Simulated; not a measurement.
# Br4Tl2Au2, PBE with spin-orbit coupling: a self-consistent calculation at fixed positions

Program: an electronic-structure code (development build), plane waves with its own PAW datasets. The cell is a known structure type with other elements put in, at an estimated volume. It was generated, and needn't be a real material.

## Input

Lengths are in Å, energies in eV and positions fractional. Keys for the starting density, mixing and convergence are left out.

```yaml
crystal:
  lattice:
    - [-3.836395, 3.836395, 3.523596]
    - [3.836395, -3.836395, 3.523596]
    - [3.836395, 3.836395, -3.523596]
  atoms:
    - { symbol: Br, position: [0.682, 0.182, 0.864] }
    - { symbol: Br, position: [0.182, 0.318, 0.5] }
    - { symbol: Br, position: [0.318, 0.818, 0.136] }
    - { symbol: Br, position: [0.818, 0.682, 0.5] }
    - { symbol: Tl, position: [0.25, 0.25, 0.0] }
    - { symbol: Tl, position: [0.75, 0.75, 0.0] }
    - { symbol: Au, position: [0.25, 0.75, 0.5] }
    - { symbol: Au, position: [0.75, 0.25, 0.5] }
kpoints:
  mp_grid: { grid: [4, 4, 4], shift: [0.0, 0.0, 0.0] }
magnetization:
  noncollinear: true
  spin_orbit: true
scf:
  occupations: { method: fermi_dirac }
hamiltonian:
  pseudopotentials: { kind: paw_fr }
  xc: pbe
total_charge: -1
basis:
  ecutwfc: 420
```

## Result

- Free energy: -60459.7913 eV per cell, -7557.4739 eV per atom (its zero depends on the PAW datasets)
- Energy extrapolated to zero smearing: -60459.7357 eV per cell
- Valence electrons: 93
- k-points at the start of the run: 13
- Spin: spinor wavefunctions, with every site's spin moment under 0.01 μB

Electrons near each atom are the smooth valence density's integral over a sphere (radii in Å: Br 1.40, Tl 1.40, Au 1.40). The spheres may overlap, only waves up to 11 Å⁻¹ are summed, and the values aren't ionic charges.

| Atom | Electrons |
|---|---|
| Br 1 | 6.14 |
| Br 2 | 6.14 |
| Br 3 | 6.14 |
| Br 4 | 6.14 |
| Tl 5 | 11.25 |
| Tl 6 | 11.25 |
| Au 7 | 17.85 |
| Au 8 | 17.85 |

Long-wave Fourier components of the smooth valence density, as its integral over the cell times exp(-iG·r), in electrons:

| h k l | d, Å | Re | Im |
|---|---|---|---|
| 0 0 1 | 5.426 | -15.3 | 0.00 |
| 1 -1 0 | 5.426 | -15.3 | 0.00 |
| 1 -1 1 | 3.836 | 34.5 | 0.00 |
| 1 -1 -1 | 3.836 | 34.5 | 0.00 |
| 1 1 -1 | 3.524 | -27.8 | 0.00 |
| 0 1 1 | 3.085 | 8.16 | 0.00 |
| 0 1 -2 | 3.085 | -8.16 | 0.00 |
| 1 0 1 | 3.085 | -8.16 | 0.00 |
| 1 0 -2 | 3.085 | 8.16 | 0.00 |
| 1 -2 0 | 3.085 | -8.16 | 0.00 |
| 1 -2 1 | 3.085 | 8.16 | 0.00 |
| 2 -1 0 | 3.085 | 8.16 | 0.00 |
| 2 -1 -1 | 3.085 | -8.16 | 0.00 |
| 0 2 -1 | 2.955 | 7.77 | 0.00 |

This state isn't known to be the ground state.
